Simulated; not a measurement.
# Si8Ho4, r2SCAN: a self-consistent calculation at fixed positions

Program: an electronic-structure code (development build), plane waves with its own PAW datasets. The cell is a slab in vacuum. It was generated, and needn't be a real material.

## Input

Lengths are in Å, energies in eV and positions fractional. Keys for the starting density, mixing and convergence are left out.

```yaml
crystal:
  lattice:
    - [3.804004, 0.0, 0.0]
    - [0.000988, 4.101499, 0.0]
    - [0.0, 0.0, 22.656739]
  atoms:
    - { symbol: Si, position: [0.560235, 0.468463, 0.070906] }
    - { symbol: Si, position: [0.126774, 0.475929, 0.217903] }
    - { symbol: Si, position: [0.61439, 0.465539, 0.371567] }
    - { symbol: Si, position: [0.059469, 0.473601, 0.506444] }
    - { symbol: Si, position: [0.089168, 0.491118, 0.131657] }
    - { symbol: Si, position: [0.533898, 0.526612, 0.26511] }
    - { symbol: Si, position: [0.080661, 0.478389, 0.416577] }
    - { symbol: Si, position: [0.572339, 0.504938, 0.562545] }
    - { symbol: Ho, position: [0.048757, 0.020213, 0.019998] }
    - { symbol: Ho, position: [0.573998, 0.978439, 0.170046] }
    - { symbol: Ho, position: [0.049578, 0.014667, 0.320419] }
    - { symbol: Ho, position: [0.549556, 0.994176, 0.461497] }
kpoints:
  mp_grid: { grid: [5, 5, 1], shift: [0.0, 0.5, 0.0] }
magnetization:
  spin_polarized: false
scf:
  occupations: { method: fermi_dirac, width: 0.0279 }
  lower_state_search: standard
hamiltonian:
  pseudopotentials: { kind: paw }
  xc: r2scan
basis:
  ecutwfc: 500
```

## Result

- Free energy: -50423.9707 eV per cell, -4201.9976 eV per atom (its zero depends on the PAW datasets)
- Energy extrapolated to zero smearing: -50423.8510 eV per cell
- Valence electrons: 116
- k-points at the start of the run: 13
- Spin: not polarised

Electrons near each atom are the smooth valence density's integral over a sphere (radii in Å: Si 1.40, Ho 1.40). The spheres may overlap, only waves up to 11 Å⁻¹ are summed, and the values aren't ionic charges.

| Atom | Electrons |
|---|---|
| Si 1 | 3.55 |
| Si 2 | 4.38 |
| Si 3 | 3.99 |
| Si 4 | 3.94 |
| Si 5 | 4.04 |
| Si 6 | 3.99 |
| Si 7 | 4.28 |
| Si 8 | 3.26 |
| Ho 9 | 18.91 |
| Ho 10 | 19.10 |
| Ho 11 | 19.05 |
| Ho 12 | 19.08 |

Long-wave Fourier components of the smooth valence density, as its integral over the cell times exp(-iG·r), in electrons:

| h k l | d, Å | Re | Im |
|---|---|---|---|
| 0 0 1 | 22.657 | -5.53 | -60.0 |
| 0 0 2 | 11.328 | 16.7 | -0.53 |
| 0 0 3 | 7.552 | -1.86 | -15.6 |
| 0 0 4 | 5.664 | 14.5 | 2.36 |
| 0 0 5 | 4.531 | 4.48 | -2.24 |
| 0 1 0 | 4.101 | 47.9 | -2.28 |
| 0 1 1 | 4.036 | 4.13 | -27.0 |
| 0 1 -1 | 4.036 | 4.64 | 25.8 |
| 0 1 2 | 3.857 | 11.4 | 1.63 |
| 0 1 -2 | 3.857 | 6.86 | -6.26 |
| 1 0 0 | 3.804 | 0.36 | 1.51 |
| 0 0 6 | 3.776 | 37.9 | 6.56 |
| 1 0 1 | 3.752 | 16.2 | -4.03 |
| 1 0 -1 | 3.752 | 13.9 | -4.58 |

This state isn't known to be the ground state.
